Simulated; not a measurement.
# Se6Tl6B2Si, PBE: a self-consistent calculation at fixed positions

Program: an electronic-structure code (development build), plane waves with its own PAW datasets. The cell is a crystal's, with a point defect. It was generated, and needn't be a real material.

## Input

Lengths are in Å, energies in eV and positions fractional. Keys for the starting density, mixing and convergence are left out.

```yaml
crystal:
  lattice:
    - [5.518763, -0.025374, 0.012193]
    - [-0.046197, 9.972999, 0.023343]
    - [-0.885503, 0.019839, 6.625439]
  atoms:
    - { symbol: Se, position: [0.692653, 0.24511, 0.430229] }
    - { symbol: Se, position: [0.300116, 0.757866, 0.552083] }
    - { symbol: Se, position: [0.250516, 0.067577, 0.161824] }
    - { symbol: Se, position: [0.753558, 0.57443, 0.817337] }
    - { symbol: Se, position: [0.751191, 0.92842, 0.824543] }
    - { symbol: Se, position: [0.225872, 0.406966, 0.191911] }
    - { symbol: Tl, position: [0.69477, 0.562803, 0.304628] }
    - { symbol: Tl, position: [0.249678, 0.06119, 0.695761] }
    - { symbol: Tl, position: [0.278591, 0.436533, 0.648326] }
    - { symbol: Tl, position: [0.694428, 0.948167, 0.346088] }
    - { symbol: Tl, position: [0.768965, 0.245362, 0.973066] }
    - { symbol: Tl, position: [0.178259, 0.726286, 0.010552] }
    - { symbol: B, position: [0.409339, 0.243085, 0.289266] }
    - { symbol: B, position: [0.559344, 0.745716, 0.719413] }
    - { symbol: Si, position: [0.160738, 0.246227, 0.42902] }
kpoints:
  mp_grid: { grid: [4, 2, 3], shift: [0.5, 0.0, 0.0] }
magnetization:
  spin_polarized: false
scf:
  occupations: { method: cold, width: 0.1139 }
hamiltonian:
  pseudopotentials: { kind: paw }
  xc: pbe
total_charge: 2
basis:
  ecutwfc: 420
```

## Result

- Free energy: -102442.8446 eV per cell, -6829.5230 eV per atom (its zero depends on the PAW datasets)
- Energy extrapolated to zero smearing: -102442.8463 eV per cell
- Valence electrons: 182
- k-points at the start of the run: 12
- Spin: not polarised

Electrons near each atom are the smooth valence density's integral over a sphere (radii in Å: Se 1.40, Tl 1.40, B 1.15, Si 1.40). The spheres may overlap, only waves up to 11 Å⁻¹ are summed, and the values aren't ionic charges.

| Atom | Electrons |
|---|---|
| Se 1 | 15.40 |
| Se 2 | 15.31 |
| Se 3 | 14.99 |
| Se 4 | 14.96 |
| Se 5 | 14.88 |
| Se 6 | 15.20 |
| Tl 7 | 11.12 |
| Tl 8 | 11.21 |
| Tl 9 | 11.24 |
| Tl 10 | 11.17 |
| Tl 11 | 11.14 |
| Tl 12 | 11.12 |
| B 13 | 3.75 |
| B 14 | 3.13 |
| Si 15 | 3.96 |

Long-wave Fourier components of the smooth valence density, as its integral over the cell times exp(-iG·r), in electrons:

| h k l | d, Å | Re | Im |
|---|---|---|---|
| 0 1 0 | 9.973 | 1.64 | -5.52 |
| 0 0 1 | 6.627 | -3.79 | -1.59 |
| 0 1 1 | 5.532 | -22.8 | 4.26 |
| 0 1 -1 | 5.508 | 24.6 | -0.19 |
| 1 0 0 | 5.472 | -12.7 | -2.72 |
| 0 2 0 | 4.986 | 6.58 | -2.22 |
| 1 -1 0 | 4.814 | -2.42 | 0.57 |
| 1 1 0 | 4.780 | -0.24 | -0.15 |
| 1 0 -1 | 4.518 | 28.7 | 0.98 |
| 1 -1 -1 | 4.131 | 8.95 | -9.14 |
| 1 1 -1 | 4.100 | -13.1 | -4.03 |
| 0 2 1 | 3.994 | 11.4 | -3.96 |
| 0 2 -1 | 3.975 | 8.21 | -9.27 |
| 1 0 1 | 3.973 | 5.93 | 6.03 |

This state isn't known to be the ground state.
